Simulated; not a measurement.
# Br2Ag2Li2, PBE: a self-consistent calculation at fixed positions

Program: an electronic-structure code (development build), plane waves with its own PAW datasets. The cell is a known structure type with other elements put in, at an estimated volume. It was generated, and needn't be a real material.

## Input

Lengths are in Å, energies in eV and positions fractional. Keys for the starting density, mixing and convergence are left out.

```yaml
crystal:
  lattice:
    - [4.432272, 0.0, 0.0]
    - [-2.216136, 3.838464, 0.0]
    - [0.0, 0.0, 7.396814]
  atoms:
    - { symbol: Br, position: [0.3333, 0.6667, 0.25] }
    - { symbol: Br, position: [0.6666, 0.3333, 0.75] }
    - { symbol: Ag, position: [0.3333, 0.6667, 0.75] }
    - { symbol: Ag, position: [0.6666, 0.3333, 0.25] }
    - { symbol: Li, position: [0.0, 0.0, 0.0] }
    - { symbol: Li, position: [0.0, 0.0, 0.5] }
kpoints:
  mp_grid: { grid: [5, 5, 3], shift: [0.0, 0.0, 0.5] }
magnetization:
  spin_polarized: false
scf:
  occupations: { method: fermi_dirac }
  lower_state_search: "off"
hamiltonian:
  pseudopotentials: { kind: paw }
  xc: pbe
basis:
  ecutwfc: 420
```

## Result

- Free energy: -21157.5501 eV per cell, -3526.2583 eV per atom (its zero depends on the PAW datasets)
- Energy extrapolated to zero smearing: -21157.5183 eV per cell
- Valence electrons: 58
- k-points at the start of the run: 18
- Spin: not polarised

Electrons near each atom are the smooth valence density's integral over a sphere (radii in Å: Br 1.40, Ag 1.40, Li 1.40). The spheres may overlap, only waves up to 11 Å⁻¹ are summed, and the values aren't ionic charges.

| Atom | Electrons |
|---|---|
| Br 1 | 6.19 |
| Br 2 | 6.19 |
| Ag 3 | 18.14 |
| Ag 4 | 18.14 |
| Li 5 | 2.39 |
| Li 6 | 2.39 |

Long-wave Fourier components of the smooth valence density, as its integral over the cell times exp(-iG·r), in electrons:

| h k l | d, Å | Re | Im |
|---|---|---|---|
| 0 1 0 | 3.838 | -14.6 | 0.00 |
| 1 0 0 | 3.838 | -14.6 | -0.01 |
| 1 -1 0 | 3.838 | -14.6 | -0.01 |
| 0 0 2 | 3.698 | -32.5 | 0.00 |
| 0 1 1 | 3.407 | -17.8 | 0.00 |
| 0 1 -1 | 3.407 | 17.8 | 0.00 |
| 1 0 1 | 3.407 | 17.8 | 0.01 |
| 1 0 -1 | 3.407 | -17.8 | -0.01 |
| 1 -1 1 | 3.407 | -17.8 | -0.01 |
| 1 -1 -1 | 3.407 | 17.8 | 0.01 |
| 0 1 2 | 2.663 | 17.0 | 0.00 |
| 0 1 -2 | 2.663 | 17.0 | 0.00 |
| 1 0 2 | 2.663 | 17.0 | 0.00 |
| 1 0 -2 | 2.663 | 17.0 | 0.00 |

This state isn't known to be the ground state.
